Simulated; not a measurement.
# O2La3N6Ce2BiC2, a composed functional: a self-consistent calculation at fixed positions

Program: an electronic-structure code (development build), plane waves with its own PAW datasets. The cell is a stack of two films. It was generated, and needn't be a real material.

## Input

Lengths are in Å, energies in eV and positions fractional. Keys for the starting density, mixing and convergence are left out.

```yaml
crystal:
  lattice:
    - [3.892836, -0.004642, -0.004554]
    - [-0.004642, 3.896975, 0.004021]
    - [-0.019079, 0.016845, 16.310544]
  atoms:
    - { symbol: O, position: [0.801941, 0.972532, 0.404002] }
    - { symbol: O, position: [0.809326, 0.941095, 0.170223] }
    - { symbol: La, position: [0.321016, 0.4134, 0.288556] }
    - { symbol: La, position: [0.280099, 0.465797, 0.493282] }
    - { symbol: La, position: [0.31729, 0.424292, 0.081491] }
    - { symbol: "N", position: [0.814094, 0.947476, 0.522136] }
    - { symbol: "N", position: [0.789956, 0.94873, 0.056006] }
    - { symbol: "N", position: [0.300329, 0.957551, 0.384446] }
    - { symbol: "N", position: [0.843637, 0.464928, 0.37614] }
    - { symbol: "N", position: [0.305819, 0.960319, 0.188223] }
    - { symbol: "N", position: [0.793733, 0.468037, 0.184789] }
    - { symbol: Ce, position: [0.695908, 0.796157, 0.643579] }
    - { symbol: Ce, position: [0.163479, 0.274052, 0.799601] }
    - { symbol: Bi, position: [0.720965, 0.796287, 0.929646] }
    - { symbol: C, position: [0.692125, 0.293976, 0.715728] }
    - { symbol: C, position: [0.17604, 0.79443, 0.721451] }
kpoints:
  mp_grid: { grid: [5, 5, 2], shift: [0.5, 0.0, 0.0] }
magnetization:
  spin_polarized: false
scf:
  occupations: { method: cold, width: 0.0713 }
  lower_state_search: "off"
hamiltonian:
  pseudopotentials: { kind: paw }
  xc: { exchange: pbe, correlation: lda }
total_charge: 2
basis:
  ecutwfc: 420
```

## Result

- Free energy: -48739.5940 eV per cell, -3046.2246 eV per atom (its zero depends on the PAW datasets)
- Energy extrapolated to zero smearing: -48739.5941 eV per cell
- Valence electrons: 120
- k-points at the start of the run: 26
- Spin: not polarised

Electrons near each atom are the smooth valence density's integral over a sphere (radii in Å: O 0.95, La 1.40, N 1.02, Ce 1.40, Bi 1.40, C 1.06). The spheres may overlap, only waves up to 11 Å⁻¹ are summed, and the values aren't ionic charges.

| Atom | Electrons |
|---|---|
| O 1 | 5.32 |
| O 2 | 5.34 |
| La 3 | 8.39 |
| La 4 | 8.17 |
| La 5 | 8.20 |
| N 6 | 4.70 |
| N 7 | 4.64 |
| N 8 | 4.57 |
| N 9 | 4.57 |
| N 10 | 4.56 |
| N 11 | 4.55 |
| Ce 12 | 9.82 |
| Ce 13 | 9.54 |
| Bi 14 | 12.88 |
| C 15 | 3.72 |
| C 16 | 3.72 |

Long-wave Fourier components of the smooth valence density, as its integral over the cell times exp(-iG·r), in electrons:

| h k l | d, Å | Re | Im |
|---|---|---|---|
| 0 0 1 | 16.311 | -1.52 | -7.31 |
| 0 0 2 | 8.155 | -2.27 | -0.50 |
| 0 0 3 | 5.437 | -3.13 | -9.38 |
| 0 0 4 | 4.078 | -4.68 | 12.5 |
| 0 1 0 | 3.897 | 4.77 | 7.99 |
| 1 0 0 | 3.893 | 0.25 | 10.5 |
| 0 1 1 | 3.792 | -3.34 | 4.46 |
| 0 1 -1 | 3.788 | 5.83 | 0.31 |
| 1 0 -1 | 3.788 | 3.05 | 2.70 |
| 1 0 1 | 3.784 | -5.90 | 5.97 |
| 0 1 2 | 3.519 | 7.28 | 9.07 |
| 1 0 -2 | 3.516 | -5.14 | 7.33 |
| 0 1 -2 | 3.513 | 1.66 | 11.8 |
| 1 0 2 | 3.510 | 2.14 | 13.4 |

This state isn't known to be the ground state.
